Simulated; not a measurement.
# Si6Sr3Pd6, r2SCAN: a self-consistent calculation at fixed positions

Program: an electronic-structure code (development build), plane waves with its own PAW datasets. The cell is a slab in vacuum. It was generated, and needn't be a real material.

## Input

Lengths are in Å, energies in eV and positions fractional. Keys for the starting density, mixing and convergence are left out.

```yaml
crystal:
  lattice:
    - [4.24537, 0.0, 0.0]
    - [2.11673, -8.011727, 0.0]
    - [0.0, 0.0, 16.781933]
  atoms:
    - { symbol: Si, position: [0.199949, 0.640147, 0.141696] }
    - { symbol: Si, position: [0.991456, 0.067002, 0.294428] }
    - { symbol: Si, position: [0.760202, 0.47833, 0.447966] }
    - { symbol: Si, position: [0.470343, 0.037536, 0.106755] }
    - { symbol: Si, position: [0.258713, 0.473134, 0.25949] }
    - { symbol: Si, position: [0.064453, 0.880929, 0.411578] }
    - { symbol: Sr, position: [0.811379, 0.341473, 0.128643] }
    - { symbol: Sr, position: [0.637251, 0.76453, 0.279218] }
    - { symbol: Sr, position: [0.409741, 0.188193, 0.430787] }
    - { symbol: Pd, position: [0.619456, 0.734833, 0.079197] }
    - { symbol: Pd, position: [0.430881, 0.165892, 0.241521] }
    - { symbol: Pd, position: [0.230182, 0.565368, 0.3977] }
    - { symbol: Pd, position: [0.253524, 0.530311, 0.011051] }
    - { symbol: Pd, position: [0.031492, 0.946828, 0.163816] }
    - { symbol: Pd, position: [0.827011, 0.365338, 0.315508] }
kpoints:
  mp_grid: { grid: [5, 3, 1], shift: [0.0, 0.5, 0.0] }
magnetization:
  spin_polarized: false
scf:
  occupations: { method: fermi_dirac }
  lower_state_search: "off"
hamiltonian:
  pseudopotentials: { kind: paw }
  xc: r2scan
basis:
  ecutwfc: 500
```

## Result

- Free energy: -56418.9722 eV per cell, -3761.2648 eV per atom (its zero depends on the PAW datasets)
- Energy extrapolated to zero smearing: -56418.8540 eV per cell
- Valence electrons: 162
- k-points at the start of the run: 8
- Spin: not polarised

Electrons near each atom are the smooth valence density's integral over a sphere (radii in Å: Si 1.40, Sr 1.40, Pd 1.40). The spheres may overlap, only waves up to 11 Å⁻¹ are summed, and the values aren't ionic charges.

| Atom | Electrons |
|---|---|
| Si 1 | 3.65 |
| Si 2 | 3.71 |
| Si 3 | 3.36 |
| Si 4 | 3.37 |
| Si 5 | 3.66 |
| Si 6 | 3.10 |
| Sr 7 | 8.09 |
| Sr 8 | 8.13 |
| Sr 9 | 8.07 |
| Pd 10 | 17.34 |
| Pd 11 | 17.59 |
| Pd 12 | 17.53 |
| Pd 13 | 17.21 |
| Pd 14 | 17.55 |
| Pd 15 | 17.62 |

Long-wave Fourier components of the smooth valence density, as its integral over the cell times exp(-iG·r), in electrons:

| h k l | d, Å | Re | Im |
|---|---|---|---|
| 0 0 1 | 16.782 | 15.4 | -106 |
| 0 0 2 | 8.391 | -10.5 | -2.84 |
| 0 1 0 | 8.012 | -21.0 | 0.31 |
| 0 1 1 | 7.230 | -5.56 | 20.1 |
| 0 1 -1 | 7.230 | 11.3 | 19.5 |
| 0 1 2 | 5.795 | -10.1 | -2.46 |
| 0 1 -2 | 5.795 | -43.0 | 47.8 |
| 0 0 3 | 5.594 | 12.7 | -24.1 |
| 0 1 3 | 4.587 | -13.7 | 19.3 |
| 0 1 -3 | 4.587 | -62.3 | -18.7 |
| 0 0 4 | 4.196 | -3.47 | -4.87 |
| 1 0 0 | 4.104 | -5.63 | -10.6 |
| 1 1 0 | 4.103 | 2.07 | 9.55 |
| 0 2 0 | 4.006 | 4.94 | -6.33 |

This state isn't known to be the ground state.
